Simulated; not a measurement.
# ScCu, PBE: a self-consistent calculation at fixed positions

Program: an electronic-structure code (development build), plane waves with its own PAW datasets. The system is an isolated atom, molecule or cluster in a periodic box.

## Input

Lengths are in Å, energies in eV and positions fractional. Keys for the starting density, mixing and convergence are left out.

```yaml
crystal:
  lattice:
    - [8.436132, 0.0, 0.0]
    - [0.0, 10.126818, 0.0]
    - [0.0, 0.0, 9.881034]
  atoms:
    - { symbol: Sc, position: [0.970089, 0.640075, 0.951594] }
    - { symbol: Cu, position: [0.928246, 0.878605, 0.868217] }
kpoints:
  mp_grid: { grid: [1, 1, 1], shift: [0.0, 0.0, 0.0] }
magnetization:
  spin_polarized: false
scf:
  occupations: { method: fermi_dirac }
  lower_state_search: "off"
hamiltonian:
  pseudopotentials: { kind: paw }
  xc: pbe
basis:
  ecutwfc: 420
```

## Result

- Free energy: -8755.2936 eV per cell, -4377.6468 eV per atom (its zero depends on the PAW datasets)
- Energy extrapolated to zero smearing: -8755.1571 eV per cell
- Valence electrons: 30
- k-points at the start of the run: 1
- Spin: not polarised

Electrons near each atom are the smooth valence density's integral over a sphere (radii in Å: Sc 1.40, Cu 1.40). The spheres may overlap, only waves up to 11 Å⁻¹ are summed, and the values aren't ionic charges.

| Atom | Electrons |
|---|---|
| Sc 1 | 9.27 |
| Cu 2 | 18.12 |

Long-wave Fourier components of the smooth valence density, as its integral over the cell times exp(-iG·r), in electrons:

| h k l | d, Å | Re | Im |
|---|---|---|---|
| 0 1 0 | 10.127 | 6.95 | 20.8 |
| 0 0 1 | 9.881 | 22.2 | 16.7 |
| 1 0 0 | 8.436 | 26.1 | 9.82 |
| 0 1 1 | 7.072 | -8.32 | 23.2 |
| 0 1 -1 | 7.072 | 14.5 | 7.75 |
| 1 1 0 | 6.482 | -0.88 | 22.7 |
| 1 -1 0 | 6.482 | 12.6 | -13.7 |
| 1 0 1 | 6.416 | 13.2 | 21.4 |
| 1 0 -1 | 6.416 | 25.7 | -7.63 |
| 1 1 1 | 5.420 | -15.9 | 18.8 |
| 1 1 -1 | 5.420 | 11.4 | 14.0 |
| 1 -1 1 | 5.420 | 13.6 | -0.11 |
| 1 -1 -1 | 5.420 | 0.96 | -21.9 |
| 0 2 0 | 5.063 | -1.06 | 8.80 |

This state isn't known to be the ground state.
